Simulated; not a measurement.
# Ge8Nd4Pd4, LDA: a self-consistent calculation at fixed positions

Program: an electronic-structure code (development build), plane waves with its own PAW datasets. The cell is a known structure type with other elements put in, at an estimated volume. It was generated, and needn't be a real material.

## Input

Lengths are in Å, energies in eV and positions fractional. Keys for the starting density, mixing and convergence are left out.

```yaml
crystal:
  lattice:
    - [0.0, 0.0, 8.923418]
    - [4.416228, 0.0, 0.0]
    - [2.208114, 8.352098, -4.461709]
  atoms:
    - { symbol: Ge, position: [0.638, 0.205, 0.59] }
    - { symbol: Ge, position: [0.048, 0.795, 0.41] }
    - { symbol: Ge, position: [0.362, 0.795, 0.41] }
    - { symbol: Ge, position: [0.952, 0.205, 0.59] }
    - { symbol: Ge, position: [0.074, 0.426, 0.148] }
    - { symbol: Ge, position: [0.926, 0.574, 0.852] }
    - { symbol: Nd, position: [0.702, 0.798, 0.404] }
    - { symbol: Nd, position: [0.298, 0.202, 0.596] }
    - { symbol: Nd, position: [0.266, 0.0, 0.0] }
    - { symbol: Nd, position: [0.734, 0.0, 0.0] }
    - { symbol: Pd, position: [0.38, 0.355, 0.29] }
    - { symbol: Pd, position: [0.09, 0.645, 0.71] }
    - { symbol: Pd, position: [0.62, 0.645, 0.71] }
    - { symbol: Pd, position: [0.91, 0.355, 0.29] }
    - { symbol: Ge, position: [0.574, 0.426, 0.148] }
    - { symbol: Ge, position: [0.426, 0.574, 0.852] }
kpoints:
  mp_grid: { grid: [3, 4, 2], shift: [0.0, 0.5, 0.0] }
magnetization:
  spin_polarized: false
scf:
  occupations: { method: methfessel_paxton, width: 0.2697 }
  lower_state_search: "off"
hamiltonian:
  pseudopotentials: { kind: paw }
  xc: lda
basis:
  ecutwfc: 420
```

## Result

- Free energy: -89685.5928 eV per cell, -5605.3496 eV per atom (its zero depends on the PAW datasets)
- Energy extrapolated to zero smearing: -89685.3971 eV per cell
- Valence electrons: 240
- k-points at the start of the run: 12
- Spin: not polarised

Electrons near each atom are the smooth valence density's integral over a sphere (radii in Å: Ge 1.40, Nd 1.40, Pd 1.40). The spheres may overlap, only waves up to 11 Å⁻¹ are summed, and the values aren't ionic charges.

| Atom | Electrons |
|---|---|
| Ge 1 | 13.04 |
| Ge 2 | 13.04 |
| Ge 3 | 13.04 |
| Ge 4 | 13.04 |
| Ge 5 | 13.03 |
| Ge 6 | 13.03 |
| Nd 7 | 11.63 |
| Nd 8 | 11.63 |
| Nd 9 | 11.42 |
| Nd 10 | 11.42 |
| Pd 11 | 17.52 |
| Pd 12 | 17.52 |
| Pd 13 | 17.52 |
| Pd 14 | 17.52 |
| Ge 15 | 13.07 |
| Ge 16 | 13.07 |

Long-wave Fourier components of the smooth valence density, as its integral over the cell times exp(-iG·r), in electrons:

| h k l | d, Å | Re | Im |
|---|---|---|---|
| 0 0 1 | 8.352 | -25.5 | 0.00 |
| 1 0 0 | 7.871 | 2.13 | 0.00 |
| 1 0 -1 | 7.871 | 2.13 | 0.00 |
| 1 0 1 | 4.724 | -11.0 | 0.00 |
| 1 0 -2 | 4.724 | -11.0 | 0.00 |
| 2 0 -1 | 4.462 | -28.7 | 0.00 |
| 0 1 0 | 4.269 | -39.4 | 0.00 |
| 0 1 1 | 4.269 | -39.4 | 0.00 |
| 0 0 2 | 4.176 | -19.0 | 0.00 |
| 1 1 0 | 3.958 | 0.03 | 0.00 |
| 1 -1 -1 | 3.958 | 0.03 | 0.00 |
| 2 0 0 | 3.935 | 23.3 | 0.00 |
| 2 0 -2 | 3.935 | 23.3 | 0.00 |
| 1 1 1 | 3.577 | -7.00 | 0.00 |

This state isn't known to be the ground state.
